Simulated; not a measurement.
# S3GeHg, r2SCAN: a self-consistent calculation at fixed positions

Program: an electronic-structure code (development build), plane waves with its own PAW datasets. The system is an isolated atom, molecule or cluster in a periodic box.

## Input

Lengths are in Å, energies in eV and positions fractional. Keys for the starting density, mixing and convergence are left out.

```yaml
crystal:
  lattice:
    - [14.409619, 0.0, 0.0]
    - [0.0, 14.409619, 0.0]
    - [0.0, 0.0, 14.409619]
  atoms:
    - { symbol: S, position: [0.5, 0.5, 0.5] }
    - { symbol: Ge, position: [0.49075718, 0.668503718, 0.49075718] }
    - { symbol: Hg, position: [0.401883911, 0.401883911, 0.401883911] }
    - { symbol: S, position: [0.303767822, 0.5, 0.303767822] }
    - { symbol: S, position: [0.5, 0.303767822, 0.303767822] }
kpoints:
  mp_grid: { grid: [1, 1, 1], shift: [0.0, 0.0, 0.0] }
magnetization:
  spin_polarized: false
scf:
  occupations: { method: fermi_dirac }
  lower_state_search: "off"
hamiltonian:
  pseudopotentials: { kind: paw }
  xc: r2scan
basis:
  ecutwfc: 500
```

## Result

- Free energy: -20841.4093 eV per cell, -4168.2819 eV per atom (its zero depends on the PAW datasets)
- Energy extrapolated to zero smearing: -20841.2273 eV per cell
- Valence electrons: 52
- k-points at the start of the run: 1
- Spin: not polarised

Electrons near each atom are the smooth valence density's integral over a sphere (radii in Å: S 1.32, Ge 1.40, Hg 1.40). The spheres may overlap, only waves up to 11 Å⁻¹ are summed, and the values aren't ionic charges.

| Atom | Electrons |
|---|---|
| S 1 | 5.13 |
| Ge 2 | 12.31 |
| Hg 3 | 18.61 |
| S 4 | 4.98 |
| S 5 | 4.97 |

Long-wave Fourier components of the smooth valence density, as its integral over the cell times exp(-iG·r), in electrons:

| h k l | d, Å | Re | Im |
|---|---|---|---|
| 0 0 1 | 14.410 | -38.9 | -23.3 |
| 0 1 0 | 14.410 | -36.3 | -5.21 |
| 1 0 0 | 14.410 | -43.0 | -17.6 |
| 0 1 1 | 10.189 | 16.5 | 15.9 |
| 0 1 -1 | 10.189 | 38.0 | -17.2 |
| 1 0 1 | 10.189 | 22.3 | 28.3 |
| 1 0 -1 | 10.189 | 45.3 | -5.45 |
| 1 1 0 | 10.189 | 22.9 | 17.7 |
| 1 -1 0 | 10.189 | 34.2 | 11.7 |
| 1 1 1 | 8.319 | 0.62 | -14.3 |
| 1 1 -1 | 8.319 | -37.9 | 0.49 |
| 1 -1 1 | 8.319 | -26.7 | -26.0 |
| 1 -1 -1 | 8.319 | -28.0 | 2.97 |
| 0 0 2 | 7.205 | 15.5 | 25.2 |

This state isn't known to be the ground state.
